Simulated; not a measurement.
# SrS, r2SCANh: a self-consistent calculation at fixed positions

Program: an electronic-structure code (development build), plane waves with its own PAW datasets. The cell is a known structure type with other elements put in, at an estimated volume. It was generated, and needn't be a real material.

## Input

Lengths are in Å, energies in eV and positions fractional. Keys for the starting density, mixing and convergence are left out.

```yaml
crystal:
  lattice:
    - [0.0, 2.861643, 2.861643]
    - [2.861643, 0.0, 2.861643]
    - [2.861643, 2.861643, 0.0]
  atoms:
    - { symbol: Sr, position: [0.0, 0.0, 0.0] }
    - { symbol: S, position: [0.5, 0.5, 0.5] }
kpoints:
  mp_grid: { grid: [3, 3, 3], shift: [0, 0, 0] }
magnetization:
  spin_polarized: false
scf:
  occupations: { method: fermi_dirac }
hamiltonian:
  pseudopotentials: { kind: paw }
  xc: r2scanh
basis:
  ecutwfc: 500
```

## Result

The hybrid ran on the mesh above. Its free energy and density were then corrected to a 5×5×5 mesh, by adding the change that an r2SCAN run showed between the two meshes.

- Free energy: -4465.4468 eV per cell, -2232.7234 eV per atom (its zero depends on the PAW datasets)
- Valence electrons: 16
- k-points at the start of the run: 4
- Spin: not polarised

Electrons near each atom are the smooth valence density's integral over a sphere (radii in Å: Sr 1.40, S 1.32). The spheres may overlap, only waves up to 11 Å⁻¹ are summed, and the values aren't ionic charges.

| Atom | Electrons |
|---|---|
| Sr 1 | 8.14 |
| S 2 | 5.51 |

Long-wave Fourier components of the smooth valence density, as its integral over the cell times exp(-iG·r), in electrons:

| h k l | d, Å | Re | Im |
|---|---|---|---|
| 0 0 1 | 3.304 | 1.99 | 0.00 |
| 0 1 0 | 3.304 | 1.99 | 0.00 |
| 1 0 0 | 3.304 | 1.99 | 0.00 |
| 1 1 1 | 3.304 | 1.99 | 0.00 |
| 0 1 1 | 2.862 | 6.92 | 0.00 |
| 1 0 1 | 2.862 | 6.92 | 0.00 |
| 1 1 0 | 2.862 | 6.92 | 0.00 |
| 0 1 -1 | 2.023 | 3.19 | 0.00 |
| 1 0 -1 | 2.023 | 3.19 | 0.00 |
| 1 1 2 | 2.023 | 3.19 | 0.00 |
| 1 -1 0 | 2.023 | 3.19 | 0.00 |
| 1 2 1 | 2.023 | 3.19 | 0.00 |
| 2 1 1 | 2.023 | 3.19 | 0.00 |
| 0 1 2 | 1.726 | 1.26 | 0.00 |

This state isn't known to be the ground state.
